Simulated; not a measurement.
# Tb2P2O8, PBE: a self-consistent calculation at fixed positions

Program: an electronic-structure code (development build), plane waves with its own PAW datasets. The cell is strained, with displaced atoms. It was generated, and needn't be a real material.

## Input

Lengths are in Å, energies in eV and positions fractional. Keys for the starting density, mixing and convergence are left out.

```yaml
crystal:
  lattice:
    - [-3.546181, 3.541729, 3.175313]
    - [3.492071, -3.504388, 3.070616]
    - [3.566358, 3.524564, -3.132563]
  atoms:
    - { symbol: Tb, position: [0.997778, 0.998123, 0.007685] }
    - { symbol: Tb, position: [0.787364, 0.291477, 0.524429] }
    - { symbol: P, position: [0.524863, 0.501845, 0.015167] }
    - { symbol: P, position: [0.238507, 0.740268, 0.454351] }
    - { symbol: O, position: [0.551593, 0.372537, 0.209976] }
    - { symbol: O, position: [0.073646, 0.402666, 0.290569] }
    - { symbol: O, position: [0.149932, 0.272338, 0.803932] }
    - { symbol: O, position: [0.074392, 0.75676, 0.664594] }
    - { symbol: O, position: [0.24246, 0.92478, 0.339461] }
    - { symbol: O, position: [0.661848, 0.457539, 0.79161] }
    - { symbol: O, position: [0.613047, 0.929119, 0.711016] }
    - { symbol: O, position: [0.639215, 0.837405, 0.171423] }
kpoints:
  mp_grid: { grid: [4, 4, 4], shift: [0.0, 0.5, 0.5] }
magnetization:
  spin_polarized: false
scf:
  occupations: { method: fermi_dirac }
  lower_state_search: "off"
hamiltonian:
  pseudopotentials: { kind: paw }
  xc: pbe
basis:
  ecutwfc: 420
```

## Result

- Free energy: -25937.9782 eV per cell, -2161.4982 eV per atom (its zero depends on the PAW datasets)
- Energy extrapolated to zero smearing: -25937.1380 eV per cell
- Valence electrons: 96
- k-points at the start of the run: 32
- Spin: not polarised

Electrons near each atom are the smooth valence density's integral over a sphere (radii in Å: Tb 1.40, P 1.39, O 0.95). The spheres may overlap, only waves up to 11 Å⁻¹ are summed, and the values aren't ionic charges.

| Atom | Electrons |
|---|---|
| Tb 1 | 16.87 |
| Tb 2 | 16.94 |
| P 3 | 7.49 |
| P 4 | 8.16 |
| O 5 | 5.87 |
| O 6 | 5.86 |
| O 7 | 5.69 |
| O 8 | 5.70 |
| O 9 | 6.02 |
| O 10 | 5.73 |
| O 11 | 5.63 |
| O 12 | 5.78 |

Long-wave Fourier components of the smooth valence density, as its integral over the cell times exp(-iG·r), in electrons:

| h k l | d, Å | Re | Im |
|---|---|---|---|
| 0 0 1 | 5.008 | -0.98 | 1.00 |
| 1 -1 0 | 4.979 | 0.25 | -2.14 |
| 1 0 -1 | 4.718 | 9.10 | -8.46 |
| 1 0 0 | 4.708 | 13.2 | 11.6 |
| 0 1 -1 | 4.651 | 10.0 | 7.14 |
| 0 1 0 | 4.637 | 6.55 | -10.1 |
| 1 -1 1 | 3.533 | 36.5 | 2.94 |
| 1 -1 -1 | 3.529 | 34.5 | 4.33 |
| 1 1 -1 | 3.122 | 1.04 | 4.14 |
| 2 -1 -1 | 2.836 | 2.27 | 1.79 |
| 2 -1 0 | 2.835 | 1.21 | -4.72 |
| 1 0 -2 | 2.834 | 2.75 | 4.63 |
| 1 0 1 | 2.828 | -1.79 | -1.49 |
| 0 1 -2 | 2.821 | 5.43 | -3.24 |

This state isn't known to be the ground state.
